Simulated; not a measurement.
# Pb2MoCl6, r2SCAN +U: a self-consistent calculation at fixed positions

Program: an electronic-structure code (development build), plane waves with its own PAW datasets. The cell is a known structure type with other elements put in, at an estimated volume. It was generated, and needn't be a real material.

## Input

Lengths are in Å, energies in eV and positions fractional. Keys for the starting density, mixing and convergence are left out.

```yaml
crystal:
  lattice:
    - [0.0, 4.957371, 4.957371]
    - [4.957371, 0.0, 4.957371]
    - [4.957371, 4.957371, 0.0]
  atoms:
    - { symbol: Pb, position: [0.25, 0.25, 0.25] }
    - { symbol: Pb, position: [0.75, 0.75, 0.75] }
    - { symbol: Mo, position: [0.0, 0.0, 0.0] }
    - { symbol: Cl, position: [0.2306, 0.7694, 0.2306] }
    - { symbol: Cl, position: [0.2306, 0.7694, 0.7694] }
    - { symbol: Cl, position: [0.7694, 0.2306, 0.7694] }
    - { symbol: Cl, position: [0.7694, 0.2306, 0.2306] }
    - { symbol: Cl, position: [0.2306, 0.2306, 0.7694] }
    - { symbol: Cl, position: [0.7694, 0.7694, 0.2306] }
kpoints:
  mp_grid: { grid: [3, 3, 3], shift: [0.0, 0.0, 0.0] }
magnetization:
  spin_polarized: false
scf:
  occupations: { method: fermi_dirac }
  lower_state_search: "off"
hamiltonian:
  pseudopotentials: { kind: paw }
  xc: r2scan
  hubbard:
    projectors: all-electron-ortho-atomic
    sites: [{ species: Mo, l: d, u_eff: 0.55 }]
basis:
  ecutwfc: 500
```

## Result

- Free energy: -35317.1832 eV per cell, -3924.1315 eV per atom (its zero depends on the PAW datasets)
- Energy extrapolated to zero smearing: -35317.0513 eV per cell
- Valence electrons: 84
- k-points at the start of the run: 4
- Spin: not polarised

Electrons near each atom are the smooth valence density's integral over a sphere (radii in Å: Pb 1.40, Mo 1.40, Cl 1.28). The spheres may overlap, only waves up to 11 Å⁻¹ are summed, and the values aren't ionic charges.

| Atom | Electrons |
|---|---|
| Pb 1 | 11.65 |
| Pb 2 | 11.65 |
| Mo 3 | 13.16 |
| Cl 4 | 6.29 |
| Cl 5 | 6.29 |
| Cl 6 | 6.29 |
| Cl 7 | 6.29 |
| Cl 8 | 6.29 |
| Cl 9 | 6.29 |

Eigenvalues of the Hubbard occupation matrices (for one spin):

- Mo 3 4d: 0.37 0.37 0.59 0.59 0.59

Long-wave Fourier components of the smooth valence density, as its integral over the cell times exp(-iG·r), in electrons:

| h k l | d, Å | Re | Im |
|---|---|---|---|
| 0 0 1 | 5.724 | 15.8 | 0.00 |
| 0 1 0 | 5.724 | 15.8 | 0.00 |
| 1 0 0 | 5.724 | 15.8 | 0.00 |
| 1 1 1 | 5.724 | 15.8 | 0.00 |
| 0 1 1 | 4.957 | 1.19 | 0.00 |
| 1 0 1 | 4.957 | 1.19 | 0.00 |
| 1 1 0 | 4.957 | 1.19 | 0.00 |
| 0 1 -1 | 3.505 | 17.8 | 0.00 |
| 1 0 -1 | 3.505 | 17.8 | 0.00 |
| 1 1 2 | 3.505 | 17.8 | 0.00 |
| 1 -1 0 | 3.505 | 17.8 | 0.00 |
| 1 2 1 | 3.505 | 17.8 | 0.00 |
| 2 1 1 | 3.505 | 17.8 | 0.00 |
| 0 1 2 | 2.989 | 6.87 | 0.00 |

This state isn't known to be the ground state.
